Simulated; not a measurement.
# K2F6RhNa, PBE: a self-consistent calculation at fixed positions

Program: an electronic-structure code (development build), plane waves with its own PAW datasets. The cell is strained, with displaced atoms. It was generated, and needn't be a real material.

## Input

Lengths are in Å, energies in eV and positions fractional. Keys for the starting density, mixing and convergence are left out.

```yaml
crystal:
  lattice:
    - [0.243788, 4.432333, 4.462635]
    - [4.290249, 0.25087, 4.455554]
    - [4.360845, 4.495848, 0.180274]
  atoms:
    - { symbol: K, position: [0.258113, 0.237204, 0.253178] }
    - { symbol: K, position: [0.747229, 0.758083, 0.761937] }
    - { symbol: F, position: [0.763171, 0.233052, 0.243499] }
    - { symbol: F, position: [0.239524, 0.758665, 0.23911] }
    - { symbol: F, position: [0.248021, 0.762535, 0.75026] }
    - { symbol: F, position: [0.752418, 0.244045, 0.765287] }
    - { symbol: F, position: [0.237481, 0.246955, 0.752718] }
    - { symbol: F, position: [0.756219, 0.770682, 0.247192] }
    - { symbol: Rh, position: [0.000214, 0.007447, 0.002177] }
    - { symbol: Na, position: [0.491137, 0.506735, 0.512882] }
kpoints:
  mp_grid: { grid: [4, 4, 4], shift: [0.0, 0.5, 0.0] }
magnetization:
  spin_polarized: false
scf:
  occupations: { method: fermi_dirac }
  lower_state_search: "off"
hamiltonian:
  pseudopotentials: { kind: paw }
  xc: pbe
basis:
  ecutwfc: 420
```

## Result

- Free energy: -15821.8517 eV per cell, -1582.1852 eV per atom (its zero depends on the PAW datasets)
- Energy extrapolated to zero smearing: -15821.8512 eV per cell
- Valence electrons: 86
- k-points at the start of the run: 32
- Spin: not polarised

Electrons near each atom are the smooth valence density's integral over a sphere (radii in Å: K 1.40, F 0.96, Rh 1.40, Na 1.40). The spheres may overlap, only waves up to 11 Å⁻¹ are summed, and the values aren't ionic charges.

| Atom | Electrons |
|---|---|
| K 1 | 7.80 |
| K 2 | 7.80 |
| F 3 | 6.70 |
| F 4 | 6.67 |
| F 5 | 6.68 |
| F 6 | 6.66 |
| F 7 | 6.67 |
| F 8 | 6.66 |
| Rh 9 | 16.19 |
| Na 10 | 8.53 |

Long-wave Fourier components of the smooth valence density, as its integral over the cell times exp(-iG·r), in electrons:

| h k l | d, Å | Re | Im |
|---|---|---|---|
| 1 1 1 | 5.228 | 8.84 | -0.31 |
| 0 0 1 | 4.949 | 8.05 | 0.44 |
| 1 0 0 | 4.842 | 7.45 | -0.45 |
| 0 1 0 | 4.837 | 9.65 | -0.32 |
| 1 1 0 | 4.364 | 20.4 | -0.12 |
| 1 0 1 | 4.327 | 20.4 | 0.36 |
| 0 1 1 | 4.193 | 20.1 | -2.67 |
| 2 1 1 | 3.137 | 17.1 | -2.03 |
| 1 1 2 | 3.126 | 16.7 | -3.31 |
| 1 2 1 | 3.083 | 16.8 | -1.46 |
| 0 1 -1 | 3.012 | 16.4 | 1.03 |
| 1 0 -1 | 2.967 | 16.1 | 2.16 |
| 1 -1 0 | 2.908 | 15.8 | 1.78 |
| 2 1 2 | 2.699 | 3.71 | -0.26 |

This state isn't known to be the ground state.
